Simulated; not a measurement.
# Pb3Y, PBE: a self-consistent calculation at fixed positions

Program: an electronic-structure code (development build), plane waves with its own PAW datasets. The cell is a known structure type with other elements put in, then strained and with its atoms displaced. It was generated, and needn't be a real material.

## Input

Lengths are in Å, energies in eV and positions fractional. Keys for the starting density, mixing and convergence are left out.

```yaml
crystal:
  lattice:
    - [4.651983, -0.00222, 0.008336]
    - [-0.00222, 4.812298, -0.017005]
    - [0.008336, -0.017005, 4.650489]
  atoms:
    - { symbol: Pb, position: [0.996118, 0.506901, 0.500621] }
    - { symbol: Pb, position: [0.499052, 0.001532, 0.503463] }
    - { symbol: Pb, position: [0.488782, 0.492747, 0.976424] }
    - { symbol: "Y", position: [0.013405, 0.990594, 0.011857] }
kpoints:
  mp_grid: { grid: [4, 4, 4], shift: [0.0, 0.0, 0.5] }
magnetization:
  spin_polarized: false
scf:
  occupations: { method: fermi_dirac }
  lower_state_search: "off"
hamiltonian:
  pseudopotentials: { kind: paw }
  xc: pbe
basis:
  ecutwfc: 420
```

## Result

- Free energy: -39568.7238 eV per cell, -9892.1810 eV per atom (its zero depends on the PAW datasets)
- Energy extrapolated to zero smearing: -39568.6874 eV per cell
- Valence electrons: 53
- k-points at the start of the run: 32
- Spin: not polarised

Electrons near each atom are the smooth valence density's integral over a sphere (radii in Å: Pb 1.40, Y 1.40). The spheres may overlap, only waves up to 11 Å⁻¹ are summed, and the values aren't ionic charges.

| Atom | Electrons |
|---|---|
| Pb 1 | 12.14 |
| Pb 2 | 12.14 |
| Pb 3 | 12.14 |
| Y 4 | 8.88 |

Long-wave Fourier components of the smooth valence density, as its integral over the cell times exp(-iG·r), in electrons:

| h k l | d, Å | Re | Im |
|---|---|---|---|
| 0 1 0 | 4.812 | -2.81 | 0.34 |
| 1 0 0 | 4.652 | -2.81 | -1.20 |
| 0 0 1 | 4.650 | -2.95 | 1.23 |
| 0 1 -1 | 3.356 | -2.54 | 1.21 |
| 1 -1 0 | 3.346 | -2.57 | -1.33 |
| 1 1 0 | 3.343 | -2.58 | 0.99 |
| 0 1 1 | 3.332 | -2.38 | -1.81 |
| 1 0 1 | 3.295 | -2.41 | -3.00 |
| 1 0 -1 | 3.283 | -2.50 | 0.56 |
| 1 -1 1 | 2.726 | 24.5 | 0.53 |
| 1 1 -1 | 2.718 | 24.6 | 0.03 |
| 1 1 1 | 2.711 | 24.3 | 0.96 |
| 1 -1 -1 | 2.706 | 24.4 | -0.42 |
| 0 2 0 | 2.406 | 20.9 | 0.37 |

This state isn't known to be the ground state.
